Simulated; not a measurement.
# Yb4Pt8, r2SCAN: a self-consistent calculation at fixed positions

Program: an electronic-structure code (development build), plane waves with its own PAW datasets. The cell matches entry 1523876 of the Crystallography Open Database, at 1.024 times its volume per atom.

## Input

Lengths are in Å, energies in eV and positions fractional. Keys for the starting density, mixing and convergence are left out.

```yaml
crystal:
  lattice:
    - [3.80331851, 3.80331851, 7.60663702]
    - [7.60663702, 3.80331851, 3.80331851]
    - [3.80331851, 7.60663702, 3.80331851]
  atoms:
    - { symbol: Yb, position: [0.0, 0.0, 0.0], spin: 1.0 }
    - { symbol: Yb, position: [0.5, 0.5, 0.5], spin: 1.0 }
    - { symbol: Yb, position: [0.125, 0.125, 0.125], spin: 1.0 }
    - { symbol: Yb, position: [0.625, 0.625, 0.625], spin: 1.0 }
    - { symbol: Pt, position: [0.3125, 0.3125, 0.3125], spin: 0.0 }
    - { symbol: Pt, position: [0.8125, 0.8125, 0.8125], spin: 0.0 }
    - { symbol: Pt, position: [0.0625, 0.5625, 0.0625], spin: 0.0 }
    - { symbol: Pt, position: [0.5625, 0.0625, 0.5625], spin: 0.0 }
    - { symbol: Pt, position: [0.0625, 0.5625, 0.5625], spin: 0.0 }
    - { symbol: Pt, position: [0.5625, 0.0625, 0.0625], spin: 0.0 }
    - { symbol: Pt, position: [0.0625, 0.0625, 0.5625], spin: 0.0 }
    - { symbol: Pt, position: [0.5625, 0.5625, 0.0625], spin: 0.0 }
kpoints:
  mp_grid: { grid: [4, 4, 4], shift: [0.0, 0.0, 0.0] }
magnetization:
  spin_polarized: true
scf:
  occupations: { method: fermi_dirac }
hamiltonian:
  pseudopotentials: { kind: paw }
  xc: r2scan
basis:
  ecutwfc: 500
```

## Result

- Free energy: -155531.5465 eV per cell, -12960.9622 eV per atom (its zero depends on the PAW datasets)
- Energy extrapolated to zero smearing: -155531.2468 eV per cell
- Valence electrons: 240
- k-points at the start of the run: 13
- Spin: collinear

Electrons near each atom are the smooth valence density's integral over a sphere (radii in Å: Yb 1.40, Pt 1.40). The spheres may overlap, only waves up to 11 Å⁻¹ are summed, and the values aren't ionic charges. The spin moments are the program's own, from other spheres that don't overlap.

| Atom | Electrons | Spin moment, μB |
|---|---|---|
| Yb 1 | 22.07 | 0.14 |
| Yb 2 | 22.07 | 0.14 |
| Yb 3 | 22.07 | 0.14 |
| Yb 4 | 22.07 | 0.14 |
| Pt 5 | 17.19 | 0.00 |
| Pt 6 | 17.19 | 0.00 |
| Pt 7 | 17.19 | 0.00 |
| Pt 8 | 17.19 | 0.00 |
| Pt 9 | 17.19 | 0.00 |
| Pt 10 | 17.19 | 0.00 |
| Pt 11 | 17.19 | 0.00 |
| Pt 12 | 17.19 | 0.00 |

Long-wave Fourier components of the smooth valence density, as its integral over the cell times exp(-iG·r), in electrons:

| h k l | d, Å | Re | Im |
|---|---|---|---|
| 1 0 1 | 4.392 | -0.71 | 0.71 |
| 0 1 1 | 4.392 | -0.71 | 0.71 |
| 1 1 0 | 4.392 | -0.71 | 0.71 |
| 2 2 2 | 4.392 | -0.73 | -0.73 |
| 0 1 -1 | 2.689 | 61.1 | 0.00 |
| 1 0 -1 | 2.689 | 61.1 | 0.00 |
| 1 -1 0 | 2.689 | 61.1 | 0.00 |
| 3 2 3 | 2.689 | 61.1 | 0.00 |
| 3 3 2 | 2.689 | 61.1 | 0.00 |
| 2 3 3 | 2.689 | 61.1 | 0.00 |
| 0 0 2 | 2.293 | 49.7 | -49.7 |
| 0 2 0 | 2.293 | 49.7 | -49.7 |
| 1 3 2 | 2.293 | 49.7 | 49.7 |
| 2 0 0 | 2.293 | 49.7 | -49.7 |

This state isn't known to be the ground state.
